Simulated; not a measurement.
# LuO3, LDA: a self-consistent calculation at fixed positions

Program: an electronic-structure code (development build), plane waves with its own PAW datasets. The system is an isolated atom, molecule or cluster in a periodic box.

## Input

Lengths are in Å, energies in eV and positions fractional. Keys for the starting density, mixing and convergence are left out.

```yaml
crystal:
  lattice:
    - [9.391259, 0.0, 0.0]
    - [0.0, 11.974763, 0.0]
    - [0.0, 0.0, 12.25115]
  atoms:
    - { symbol: Lu, position: [0.514793216, 0.547260759, 0.498136751] }
    - { symbol: O, position: [0.549583444, 0.646758893, 0.654728043] }
    - { symbol: O, position: [0.538880391, 0.353241107, 0.511813815] }
    - { symbol: O, position: [0.450416556, 0.631164816, 0.345271957] }
kpoints:
  mp_grid: { grid: [1, 1, 1], shift: [0.0, 0.0, 0.0] }
magnetization:
  spin_polarized: false
scf:
  occupations: { method: fermi_dirac, width: 0.0936 }
  lower_state_search: "off"
hamiltonian:
  pseudopotentials: { kind: paw }
  xc: lda
total_charge: 1
basis:
  ecutwfc: 420
```

## Result

- Free energy: -16138.8341 eV per cell, -4034.7085 eV per atom (its zero depends on the PAW datasets)
- Energy extrapolated to zero smearing: -16138.5059 eV per cell
- Valence electrons: 42
- k-points at the start of the run: 1
- Spin: not polarised

Electrons near each atom are the smooth valence density's integral over a sphere (radii in Å: Lu 1.40, O 0.95). The spheres may overlap, only waves up to 11 Å⁻¹ are summed, and the values aren't ionic charges.

| Atom | Electrons |
|---|---|
| Lu 1 | 22.67 |
| O 2 | 5.17 |
| O 3 | 5.15 |
| O 4 | 5.20 |

Long-wave Fourier components of the smooth valence density, as its integral over the cell times exp(-iG·r), in electrons:

| h k l | d, Å | Re | Im |
|---|---|---|---|
| 0 0 1 | 12.251 | -35.8 | 0.16 |
| 0 1 0 | 11.975 | -33.3 | 11.2 |
| 1 0 0 | 9.391 | -39.7 | 3.53 |
| 0 1 1 | 8.563 | 29.4 | -6.65 |
| 0 1 -1 | 8.563 | 29.2 | -7.37 |
| 1 0 1 | 7.453 | 30.9 | -3.59 |
| 1 0 -1 | 7.453 | 37.1 | -3.31 |
| 1 1 0 | 7.390 | 32.1 | -13.1 |
| 1 -1 0 | 7.390 | 31.2 | 7.78 |
| 1 1 1 | 6.328 | -26.6 | 6.89 |
| 1 1 -1 | 6.328 | -30.2 | 11.8 |
| 1 -1 1 | 6.328 | -25.5 | -2.20 |
| 1 -1 -1 | 6.328 | -29.6 | -5.76 |
| 0 0 2 | 6.126 | 23.1 | -0.31 |

This state isn't known to be the ground state.
